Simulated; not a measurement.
# Si2Mo2PrC, PBE: a self-consistent calculation at fixed positions

Program: an electronic-structure code (development build), plane waves with its own PAW datasets. The cell matches entry 8102954 of the Crystallography Open Database, at 1.025 times its volume per atom.

## Input

Lengths are in Å, energies in eV and positions fractional. Keys for the starting density, mixing and convergence are left out.

```yaml
crystal:
  lattice:
    - [4.249076, 0.0, 0.0]
    - [0.0, 4.249076, 0.0]
    - [0.0, 0.0, 5.454454]
  atoms:
    - { symbol: Si, position: [0.5, 0.5, 0.2788] }
    - { symbol: Si, position: [0.5, 0.5, 0.7212] }
    - { symbol: Mo, position: [0.0, 0.5, 0.0] }
    - { symbol: Mo, position: [0.5, 0.0, 0.0] }
    - { symbol: Pr, position: [0.0, 0.0, 0.5] }
    - { symbol: C, position: [0.0, 0.0, 0.0] }
kpoints:
  mp_grid: { grid: [4, 4, 4], shift: [0.0, 0.0, 0.0] }
magnetization:
  spin_polarized: false
scf:
  occupations: { method: gaussian, width: 0.1148 }
  lower_state_search: "off"
hamiltonian:
  pseudopotentials: { kind: paw }
  xc: pbe
basis:
  ecutwfc: 420
```

## Result

- Free energy: -18371.6260 eV per cell, -3061.9377 eV per atom (its zero depends on the PAW datasets)
- Energy extrapolated to zero smearing: -18371.5773 eV per cell
- Valence electrons: 53
- k-points at the start of the run: 18
- Spin: not polarised

Electrons near each atom are the smooth valence density's integral over a sphere (radii in Å: Si 1.40, Mo 1.40, Pr 1.40, C 1.06). The spheres may overlap, only waves up to 11 Å⁻¹ are summed, and the values aren't ionic charges.

| Atom | Electrons |
|---|---|
| Si 1 | 3.59 |
| Si 2 | 3.59 |
| Mo 3 | 12.92 |
| Mo 4 | 12.92 |
| Pr 5 | 10.41 |
| C 6 | 3.92 |

Long-wave Fourier components of the smooth valence density, as its integral over the cell times exp(-iG·r), in electrons:

| h k l | d, Å | Re | Im |
|---|---|---|---|
| 0 0 1 | 5.455 | 15.7 | 0.00 |
| 0 1 0 | 4.249 | 6.99 | 0.00 |
| 1 0 0 | 4.249 | 6.99 | 0.00 |
| 0 1 1 | 3.352 | -3.35 | 0.00 |
| 0 1 -1 | 3.352 | -3.35 | 0.00 |
| 1 0 1 | 3.352 | -3.35 | 0.00 |
| 1 0 -1 | 3.352 | -3.35 | 0.00 |
| 1 1 0 | 3.005 | -5.38 | 0.00 |
| 1 -1 0 | 3.005 | -5.38 | 0.00 |
| 0 0 2 | 2.727 | 19.2 | 0.00 |
| 1 1 1 | 2.632 | -15.9 | 0.00 |
| 1 1 -1 | 2.632 | -15.9 | 0.00 |
| 1 -1 1 | 2.632 | -15.9 | 0.00 |
| 1 -1 -1 | 2.632 | -15.9 | 0.00 |

This state isn't known to be the ground state.
